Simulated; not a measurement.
# In4Ni2S8, r2SCAN: a self-consistent calculation at fixed positions

Program: an electronic-structure code (development build), plane waves with its own PAW datasets. The cell matches entry 1538642 of the Crystallography Open Database, at 1.019 times its volume per atom.

## Input

Lengths are in Å, energies in eV and positions fractional. Keys for the starting density, mixing and convergence are left out.

```yaml
crystal:
  lattice:
    - [0.0, 5.293804, 5.293804]
    - [5.293804, 0.0, 5.293804]
    - [5.293804, 5.293804, 0.0]
  atoms:
    - { symbol: In, position: [0.625, 0.625, 0.625] }
    - { symbol: In, position: [0.125, 0.625, 0.625] }
    - { symbol: In, position: [0.625, 0.625, 0.125] }
    - { symbol: In, position: [0.625, 0.125, 0.625] }
    - { symbol: Ni, position: [0.0, 0.0, 0.0] }
    - { symbol: Ni, position: [0.25, 0.25, 0.25] }
    - { symbol: S, position: [0.384, 0.384, 0.384] }
    - { symbol: S, position: [0.402, 0.866, 0.866] }
    - { symbol: S, position: [0.384, 0.384, 0.848] }
    - { symbol: S, position: [0.866, 0.402, 0.866] }
    - { symbol: S, position: [0.848, 0.384, 0.384] }
    - { symbol: S, position: [0.866, 0.866, 0.866] }
    - { symbol: S, position: [0.384, 0.848, 0.384] }
    - { symbol: S, position: [0.866, 0.866, 0.402] }
kpoints:
  mp_grid: { grid: [3, 3, 3], shift: [0.0, 0.0, 0.0] }
magnetization:
  spin_polarized: false
scf:
  occupations: { method: fermi_dirac }
  lower_state_search: "off"
hamiltonian:
  pseudopotentials: { kind: paw }
  xc: r2scan
basis:
  ecutwfc: 500
```

## Result

- Free energy: -41390.6271 eV per cell, -2956.4734 eV per atom (its zero depends on the PAW datasets)
- Energy extrapolated to zero smearing: -41390.4039 eV per cell
- Valence electrons: 136
- k-points at the start of the run: 4
- Spin: not polarised

Electrons near each atom are the smooth valence density's integral over a sphere (radii in Å: In 1.40, Ni 1.38, S 1.32). The spheres may overlap, only waves up to 11 Å⁻¹ are summed, and the values aren't ionic charges.

| Atom | Electrons |
|---|---|
| In 1 | 11.51 |
| In 2 | 11.51 |
| In 3 | 11.51 |
| In 4 | 11.51 |
| Ni 5 | 17.13 |
| Ni 6 | 17.13 |
| S 7 | 5.39 |
| S 8 | 5.39 |
| S 9 | 5.39 |
| S 10 | 5.39 |
| S 11 | 5.39 |
| S 12 | 5.39 |
| S 13 | 5.39 |
| S 14 | 5.39 |

Long-wave Fourier components of the smooth valence density, as its integral over the cell times exp(-iG·r), in electrons:

| h k l | d, Å | Re | Im |
|---|---|---|---|
| 1 1 1 | 6.113 | -1.35 | -1.35 |
| 0 0 1 | 6.113 | -1.35 | 1.35 |
| 0 1 0 | 6.113 | -1.35 | 1.35 |
| 1 0 0 | 6.113 | -1.35 | 1.35 |
| 0 1 -1 | 3.743 | 29.9 | 0.00 |
| 1 0 -1 | 3.743 | 29.9 | 0.00 |
| 1 1 2 | 3.743 | 29.9 | 0.00 |
| 1 2 1 | 3.743 | 29.9 | 0.00 |
| 1 -1 0 | 3.743 | 29.9 | 0.00 |
| 2 1 1 | 3.743 | 29.9 | 0.00 |
| 0 1 2 | 3.192 | 24.6 | 24.6 |
| 0 2 1 | 3.192 | 24.6 | 24.6 |
| 1 0 2 | 3.192 | 24.6 | 24.6 |
| 1 2 2 | 3.192 | 24.6 | -24.6 |

This state isn't known to be the ground state.
